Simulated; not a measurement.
# Sb4K6, r2SCAN: a self-consistent calculation at fixed positions

Program: an electronic-structure code (development build), plane waves with its own PAW datasets. The cell is a slab in vacuum. It was generated, and needn't be a real material.

## Input

Lengths are in Å, energies in eV and positions fractional. Keys for the starting density, mixing and convergence are left out.

```yaml
crystal:
  lattice:
    - [12.745521, 0.0, 0.0]
    - [0.952918, 6.647375, 0.0]
    - [0.0, 0.0, 16.798136]
  atoms:
    - { symbol: Sb, position: [0.141304, 0.78951, 0.246438] }
    - { symbol: Sb, position: [0.960494, 0.599364, 0.242862] }
    - { symbol: Sb, position: [0.485421, 0.025714, 0.260158] }
    - { symbol: Sb, position: [0.665662, 0.213268, 0.266237] }
    - { symbol: K, position: [0.6995, 0.696549, 0.150729] }
    - { symbol: K, position: [0.207426, 0.266181, 0.183757] }
    - { symbol: K, position: [0.560732, 0.213333, 0.062407] }
    - { symbol: K, position: [0.051235, 0.645611, 0.03073] }
    - { symbol: K, position: [0.916308, 0.104722, 0.13035] }
    - { symbol: K, position: [0.344859, 0.8128, 0.078922] }
kpoints:
  mp_grid: { grid: [2, 3, 1], shift: [0.5, 0.5, 0.0] }
magnetization:
  spin_polarized: false
scf:
  occupations: { method: fermi_dirac }
  lower_state_search: "off"
hamiltonian:
  pseudopotentials: { kind: paw }
  xc: r2scan
basis:
  ecutwfc: 500
```

## Result

- Free energy: -35250.3341 eV per cell, -3525.0334 eV per atom (its zero depends on the PAW datasets)
- Energy extrapolated to zero smearing: -35250.1261 eV per cell
- Valence electrons: 114
- k-points at the start of the run: 3
- Spin: not polarised

Electrons near each atom are the smooth valence density's integral over a sphere (radii in Å: Sb 1.40, K 1.40). The spheres may overlap, only waves up to 11 Å⁻¹ are summed, and the values aren't ionic charges.

| Atom | Electrons |
|---|---|
| Sb 1 | 13.01 |
| Sb 2 | 12.99 |
| Sb 3 | 12.98 |
| Sb 4 | 12.97 |
| K 5 | 7.81 |
| K 6 | 7.82 |
| K 7 | 7.81 |
| K 8 | 7.80 |
| K 9 | 7.81 |
| K 10 | 7.81 |

Long-wave Fourier components of the smooth valence density, as its integral over the cell times exp(-iG·r), in electrons:

| h k l | d, Å | Re | Im |
|---|---|---|---|
| 0 0 1 | 16.798 | 37.1 | -89.7 |
| 1 0 0 | 12.617 | 3.82 | 1.08 |
| 1 0 1 | 10.088 | 6.16 | -5.87 |
| 1 0 -1 | 10.088 | 0.36 | 0.20 |
| 0 0 2 | 8.399 | -46.4 | -34.5 |
| 1 0 2 | 6.992 | -4.56 | -9.01 |
| 1 0 -2 | 6.992 | -1.95 | 0.36 |
| 0 1 0 | 6.647 | 11.4 | 6.21 |
| 2 0 0 | 6.308 | 15.2 | -20.0 |
| 1 1 0 | 6.259 | -7.01 | 21.6 |
| 0 1 1 | 6.181 | 3.29 | -6.08 |
| 0 1 -1 | 6.181 | -2.45 | 16.4 |
| 2 0 1 | 5.906 | -12.2 | -10.8 |
| 2 0 -1 | 5.906 | 22.1 | 7.41 |

This state isn't known to be the ground state.
